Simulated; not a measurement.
# Ge2S4K4, PBE: a self-consistent calculation at fixed positions

Program: an electronic-structure code (development build), plane waves with its own PAW datasets. The cell is a known structure type with other elements put in, at an estimated volume. It was generated, and needn't be a real material.

## Input

Lengths are in Å, energies in eV and positions fractional. Keys for the starting density, mixing and convergence are left out.

```yaml
crystal:
  lattice:
    - [0.0, 0.0, 6.195276]
    - [6.950259, 0.0, 0.0]
    - [3.47513, 6.334642, -3.097638]
  atoms:
    - { symbol: Ge, position: [0.25, 0.0, 0.0] }
    - { symbol: Ge, position: [0.75, 0.0, 0.0] }
    - { symbol: S, position: [0.8965, 0.2988, 0.793] }
    - { symbol: S, position: [0.1035, 0.7012, 0.207] }
    - { symbol: S, position: [0.6035, 0.0918, 0.207] }
    - { symbol: S, position: [0.3965, 0.9082, 0.793] }
    - { symbol: K, position: [0.1478, 0.1972, 0.2956] }
    - { symbol: K, position: [0.8522, 0.8028, 0.7044] }
    - { symbol: K, position: [0.3522, 0.4928, 0.7044] }
    - { symbol: K, position: [0.6478, 0.5072, 0.2956] }
kpoints:
  mp_grid: { grid: [3, 3, 3], shift: [0.0, 0.0, 0.5] }
magnetization:
  spin_polarized: false
scf:
  occupations: { method: fermi_dirac }
  lower_state_search: "off"
hamiltonian:
  pseudopotentials: { kind: paw }
  xc: pbe
basis:
  ecutwfc: 420
```

## Result

- Free energy: -18355.8211 eV per cell, -1835.5821 eV per atom (its zero depends on the PAW datasets)
- Energy extrapolated to zero smearing: -18355.8198 eV per cell
- Valence electrons: 88
- k-points at the start of the run: 8
- Spin: not polarised

Electrons near each atom are the smooth valence density's integral over a sphere (radii in Å: Ge 1.40, S 1.32, K 1.40). The spheres may overlap, only waves up to 11 Å⁻¹ are summed, and the values aren't ionic charges.

| Atom | Electrons |
|---|---|
| Ge 1 | 12.95 |
| Ge 2 | 12.95 |
| S 3 | 5.36 |
| S 4 | 5.36 |
| S 5 | 5.36 |
| S 6 | 5.36 |
| K 7 | 7.83 |
| K 8 | 7.83 |
| K 9 | 7.83 |
| K 10 | 7.83 |

Long-wave Fourier components of the smooth valence density, as its integral over the cell times exp(-iG·r), in electrons:

| h k l | d, Å | Re | Im |
|---|---|---|---|
| 0 0 1 | 6.335 | 22.1 | 0.00 |
| 0 1 0 | 6.093 | 20.3 | 0.00 |
| 0 1 1 | 6.093 | 20.3 | 0.00 |
| 1 1 1 | 3.735 | -5.60 | 0.00 |
| 1 -1 -2 | 3.735 | -5.60 | 0.00 |
| 1 1 -1 | 3.735 | 5.60 | 0.00 |
| 1 -1 0 | 3.735 | 5.60 | 0.00 |
| 0 1 2 | 3.609 | 31.5 | 0.00 |
| 0 1 -1 | 3.609 | 31.5 | 0.00 |
| 0 2 1 | 3.475 | 1.84 | 0.00 |
| 0 0 2 | 3.167 | -8.03 | 0.00 |
| 2 0 -1 | 3.098 | 12.4 | 0.00 |
| 0 2 0 | 3.047 | 19.3 | 0.00 |
| 0 2 2 | 3.047 | 19.3 | 0.00 |

This state isn't known to be the ground state.
